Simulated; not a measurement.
# Ru2Ge2PrSnLi2Au, LDA: a self-consistent calculation at fixed positions

Program: an electronic-structure code (development build), plane waves with its own PAW datasets. The cell is a stack of two films. It was generated, and needn't be a real material.

## Input

Lengths are in Å, energies in eV and positions fractional. Keys for the starting density, mixing and convergence are left out.

```yaml
crystal:
  lattice:
    - [4.525078, 0.033272, 0.010932]
    - [2.227283, -4.825501, 0.01235]
    - [0.021105, -0.012543, 8.914957]
  atoms:
    - { symbol: Ru, position: [0.550508, 0.14013, 0.398364], spin: 2.0 }
    - { symbol: Ru, position: [0.145622, 0.964393, 0.136809], spin: 2.0 }
    - { symbol: Ge, position: [0.190181, 0.881123, 0.454703] }
    - { symbol: Ge, position: [0.520741, 0.19398, 0.068503] }
    - { symbol: Pr, position: [0.866217, 0.539391, 0.245704], spin: 2.0 }
    - { symbol: Sn, position: [0.31527, 0.020382, 0.887294] }
    - { symbol: Li, position: [0.688541, 0.361736, 0.709727] }
    - { symbol: Li, position: [0.346898, 0.058103, 0.619023] }
    - { symbol: Au, position: [0.008307, 0.701983, 0.801349] }
kpoints:
  mp_grid: { grid: [5, 4, 2], shift: [0.5, 0.0, 0.5] }
magnetization:
  spin_polarized: true
scf:
  occupations: { method: fermi_dirac, width: 0.0281 }
  lower_state_search: "off"
hamiltonian:
  pseudopotentials: { kind: paw }
  xc: lda
basis:
  ecutwfc: 420
```

## Result

- Free energy: -45844.3160 eV per cell, -5093.8129 eV per atom (its zero depends on the PAW datasets)
- Energy extrapolated to zero smearing: -45844.2945 eV per cell
- Valence electrons: 112
- k-points at the start of the run: 20
- Spin: collinear
- Total spin moment of the cell: about 1.5 μB

Electrons near each atom are the smooth valence density's integral over a sphere (radii in Å: Ru 1.40, Ge 1.40, Pr 1.40, Sn 1.40, Li 1.40, Au 1.40). The spheres may overlap, only waves up to 11 Å⁻¹ are summed, and the values aren't ionic charges. The spin moments are the program's own, from other spheres that don't overlap.

| Atom | Electrons | Spin moment, μB |
|---|---|---|
| Ru 1 | 14.93 | -0.25 |
| Ru 2 | 15.19 | -0.22 |
| Ge 3 | 12.89 | 0.00 |
| Ge 4 | 13.18 | 0.00 |
| Pr 5 | 10.39 | 1.96 |
| Sn 6 | 12.67 | 0.00 |
| Li 7 | 2.45 | 0.00 |
| Li 8 | 3.55 | 0.00 |
| Au 9 | 17.74 | -0.01 |

Long-wave Fourier components of the smooth valence density, as its integral over the cell times exp(-iG·r), in electrons:

| h k l | d, Å | Re | Im |
|---|---|---|---|
| 0 0 1 | 8.915 | 10.2 | -11.3 |
| 0 1 0 | 4.842 | 32.2 | 2.89 |
| 0 0 2 | 4.457 | -1.65 | 12.8 |
| 0 1 1 | 4.260 | -12.2 | -10.5 |
| 0 1 -1 | 4.250 | 16.4 | 4.04 |
| 1 0 0 | 4.122 | 2.59 | -18.9 |
| 1 1 0 | 4.076 | -2.65 | 8.65 |
| 1 0 1 | 3.746 | 6.66 | 4.84 |
| 1 0 -1 | 3.737 | -1.75 | -12.6 |
| 1 1 1 | 3.715 | -12.5 | -6.08 |
| 1 1 -1 | 3.700 | -0.44 | 5.29 |
| 0 1 2 | 3.284 | 12.2 | -10.1 |
| 0 1 -2 | 3.275 | 29.1 | -16.2 |
| 1 0 2 | 3.031 | -17.5 | -11.8 |

This state isn't known to be the ground state. An open f shell has many self-consistent states, and a run often ends in a higher one.
